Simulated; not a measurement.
# Mg3Tm3Au3, PBE: a self-consistent calculation at fixed positions

Program: an electronic-structure code (development build), plane waves with its own PAW datasets. The cell is a known structure type with other elements put in, then strained and with its atoms displaced. It was generated, and needn't be a real material.

## Input

Lengths are in Å, energies in eV and positions fractional. Keys for the starting density, mixing and convergence are left out.

```yaml
crystal:
  lattice:
    - [3.695509, 6.177191, 0.123635]
    - [-3.689041, 6.173456, 0.153399]
    - [-0.01814, 0.097481, 4.507128]
  atoms:
    - { symbol: Mg, position: [0.2428, 0.759564, 0.506777] }
    - { symbol: Mg, position: [0.764382, 0.997963, 0.502218] }
    - { symbol: Mg, position: [0.001777, 0.239211, 0.489552] }
    - { symbol: Tm, position: [0.573908, 0.428439, 0.003184] }
    - { symbol: Tm, position: [0.425081, 0.00597, 0.988887] }
    - { symbol: Tm, position: [0.997871, 0.56923, 0.999952] }
    - { symbol: Au, position: [0.664731, 0.664406, 0.506496] }
    - { symbol: Au, position: [0.33693, 0.330713, 0.499502] }
    - { symbol: Au, position: [0.989338, 0.003242, 0.002018] }
kpoints:
  mp_grid: { grid: [3, 3, 4], shift: [0.0, 0.0, 0.0] }
magnetization:
  spin_polarized: false
scf:
  occupations: { method: fermi_dirac }
  lower_state_search: "off"
hamiltonian:
  pseudopotentials: { kind: paw }
  xc: pbe
basis:
  ecutwfc: 420
```

## Result

- Free energy: -83959.7170 eV per cell, -9328.8574 eV per atom (its zero depends on the PAW datasets)
- Energy extrapolated to zero smearing: -83959.1258 eV per cell
- Valence electrons: 156
- k-points at the start of the run: 19
- Spin: not polarised

Electrons near each atom are the smooth valence density's integral over a sphere (radii in Å: Mg 1.40, Tm 1.40, Au 1.40). The spheres may overlap, only waves up to 11 Å⁻¹ are summed, and the values aren't ionic charges.

| Atom | Electrons |
|---|---|
| Mg 1 | 9.01 |
| Mg 2 | 9.05 |
| Mg 3 | 9.03 |
| Tm 4 | 20.87 |
| Tm 5 | 20.85 |
| Tm 6 | 20.85 |
| Au 7 | 17.92 |
| Au 8 | 17.92 |
| Au 9 | 17.91 |

Long-wave Fourier components of the smooth valence density, as its integral over the cell times exp(-iG·r), in electrons:

| h k l | d, Å | Re | Im |
|---|---|---|---|
| 1 0 0 | 6.340 | -6.54 | 1.26 |
| 0 1 0 | 6.333 | -6.50 | -1.54 |
| 1 1 0 | 6.171 | -6.23 | -0.05 |
| 0 0 1 | 4.504 | 16.6 | 1.26 |
| 0 1 1 | 3.723 | 3.04 | 0.13 |
| 1 1 1 | 3.717 | 4.40 | -1.13 |
| 1 0 1 | 3.699 | 5.75 | -0.59 |
| 1 -1 0 | 3.692 | 14.4 | -14.7 |
| 1 0 -1 | 3.645 | 4.79 | 2.79 |
| 0 1 -1 | 3.620 | 5.77 | -2.22 |
| 2 1 0 | 3.596 | 12.8 | 16.1 |
| 1 2 0 | 3.592 | 13.5 | -11.6 |
| 1 1 -1 | 3.564 | 3.23 | 1.99 |
| 2 0 0 | 3.170 | 29.1 | 2.81 |

This state isn't known to be the ground state.
